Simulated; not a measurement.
# LaRu5, r2SCAN: a self-consistent calculation at fixed positions

Program: an electronic-structure code (development build), plane waves with its own PAW datasets. The cell is a known structure type with other elements put in, then strained and with its atoms displaced. It was generated, and needn't be a real material.

## Input

Lengths are in Å, energies in eV and positions fractional. Keys for the starting density, mixing and convergence are left out.

```yaml
crystal:
  lattice:
    - [5.033612, -0.031695, 0.008427]
    - [-2.544254, 4.438921, 0.000436]
    - [0.007021, 0.004474, 4.249896]
  atoms:
    - { symbol: La, position: [0.996731, 0.995732, 0.997155] }
    - { symbol: Ru, position: [0.516644, 0.005013, 0.495872] }
    - { symbol: Ru, position: [0.506187, 0.49624, 0.496759] }
    - { symbol: Ru, position: [0.992611, 0.500252, 0.500399] }
    - { symbol: Ru, position: [0.325398, 0.668632, 0.003732] }
    - { symbol: Ru, position: [0.665388, 0.334377, 0.99136] }
kpoints:
  mp_grid: { grid: [4, 4, 4], shift: [0.0, 0.0, 0.5] }
magnetization:
  spin_polarized: false
scf:
  occupations: { method: methfessel_paxton, width: 0.0143 }
  lower_state_search: "off"
hamiltonian:
  pseudopotentials: { kind: paw }
  xc: r2scan
basis:
  ecutwfc: 500
```

## Result

- Free energy: -35716.3691 eV per cell, -5952.7282 eV per atom (its zero depends on the PAW datasets)
- Energy extrapolated to zero smearing: -35716.3690 eV per cell
- Valence electrons: 91
- k-points at the start of the run: 32
- Spin: not polarised

Electrons near each atom are the smooth valence density's integral over a sphere (radii in Å: La 1.40, Ru 1.40). The spheres may overlap, only waves up to 11 Å⁻¹ are summed, and the values aren't ionic charges.

| Atom | Electrons |
|---|---|
| La 1 | 8.45 |
| Ru 2 | 15.60 |
| Ru 3 | 15.61 |
| Ru 4 | 15.67 |
| Ru 5 | 15.50 |
| Ru 6 | 15.58 |

Long-wave Fourier components of the smooth valence density, as its integral over the cell times exp(-iG·r), in electrons:

| h k l | d, Å | Re | Im |
|---|---|---|---|
| 0 1 0 | 4.423 | -18.3 | -0.38 |
| 1 -1 0 | 4.398 | -18.8 | -1.01 |
| 1 0 0 | 4.351 | -17.7 | 2.16 |
| 0 0 1 | 4.250 | -5.86 | -0.04 |
| 0 1 1 | 3.068 | 4.82 | 0.59 |
| 0 1 -1 | 3.061 | 3.50 | 0.92 |
| 1 -1 1 | 3.059 | 4.35 | -0.06 |
| 1 -1 -1 | 3.053 | 3.00 | 0.00 |
| 1 0 1 | 3.046 | 3.76 | -1.69 |
| 1 0 -1 | 3.034 | 4.98 | -2.45 |
| 1 -2 0 | 2.558 | 10.9 | 2.13 |
| 1 1 0 | 2.530 | 10.9 | 1.03 |
| 2 -1 0 | 2.517 | 10.6 | -0.23 |
| 0 2 0 | 2.211 | 15.3 | 0.10 |

This state isn't known to be the ground state.
